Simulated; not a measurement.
# O4Al2Rb2, r2SCAN: a self-consistent calculation at fixed positions

Program: an electronic-structure code (development build), plane waves with its own PAW datasets. The cell is disordered. It was generated, and needn't be a real material.

## Input

Lengths are in Å, energies in eV and positions fractional. Keys for the starting density, mixing and convergence are left out.

```yaml
crystal:
  lattice:
    - [4.461951, 0.109512, 0.845799]
    - [-0.107058, 5.640449, 1.489996]
    - [0.021995, 0.578048, 5.801394]
  atoms:
    - { symbol: O, position: [0.802821, 0.104002, 0.309989] }
    - { symbol: O, position: [0.459674, 0.633474, 0.818005] }
    - { symbol: O, position: [0.049783, 0.985221, 0.572912] }
    - { symbol: O, position: [0.692365, 0.86997, 0.597106] }
    - { symbol: Al, position: [0.407762, 0.318879, 0.310521] }
    - { symbol: Al, position: [0.917537, 0.506648, 0.285124] }
    - { symbol: Rb, position: [0.42834, 0.8758, 0.145592] }
    - { symbol: Rb, position: [0.976417, 0.377025, 0.821317] }
kpoints:
  mp_grid: { grid: [4, 4, 4], shift: [0.5, 0.0, 0.5] }
magnetization:
  spin_polarized: false
scf:
  occupations: { method: gaussian, width: 0.0915 }
  lower_state_search: "off"
hamiltonian:
  pseudopotentials: { kind: paw }
  xc: r2scan
basis:
  ecutwfc: 500
```

## Result

- Free energy: -9898.5079 eV per cell, -1237.3135 eV per atom (its zero depends on the PAW datasets)
- Energy extrapolated to zero smearing: -9898.5078 eV per cell
- Valence electrons: 48
- k-points at the start of the run: 32
- Spin: not polarised

Electrons near each atom are the smooth valence density's integral over a sphere (radii in Å: O 0.95, Al 1.40, Rb 1.40). The spheres may overlap, only waves up to 11 Å⁻¹ are summed, and the values aren't ionic charges.

| Atom | Electrons |
|---|---|
| O 1 | 5.54 |
| O 2 | 5.45 |
| O 3 | 5.40 |
| O 4 | 5.34 |
| Al 5 | 2.02 |
| Al 6 | 1.99 |
| Rb 7 | 7.57 |
| Rb 8 | 7.55 |

Long-wave Fourier components of the smooth valence density, as the integral over the cell of the density times exp(-iG·r), in electrons:

| h k l | d, Å | Re | Im |
|---|---|---|---|
| 0 1 0 | 5.465 | 7.26 | 3.92 |
| 0 0 1 | 5.368 | -3.09 | 2.94 |
| 0 1 1 | 4.738 | -12.4 | -7.81 |
| 1 0 0 | 4.458 | 0.32 | 4.97 |
| 1 0 1 | 3.791 | -4.92 | -1.80 |
| 1 1 1 | 3.521 | 2.06 | -8.36 |
| 1 -1 0 | 3.481 | -1.48 | 15.0 |
| 1 1 0 | 3.429 | 3.39 | -7.49 |
| 0 1 -1 | 3.300 | -5.43 | 7.31 |
| 1 0 -1 | 3.155 | -6.83 | -7.63 |
| 1 -1 -1 | 3.028 | -5.20 | -5.56 |
| 0 2 1 | 2.871 | -6.90 | -0.35 |
| 0 1 2 | 2.828 | 11.8 | -8.64 |
| 1 -1 1 | 2.824 | -9.58 | 6.29 |

This state isn't known to be the ground state.
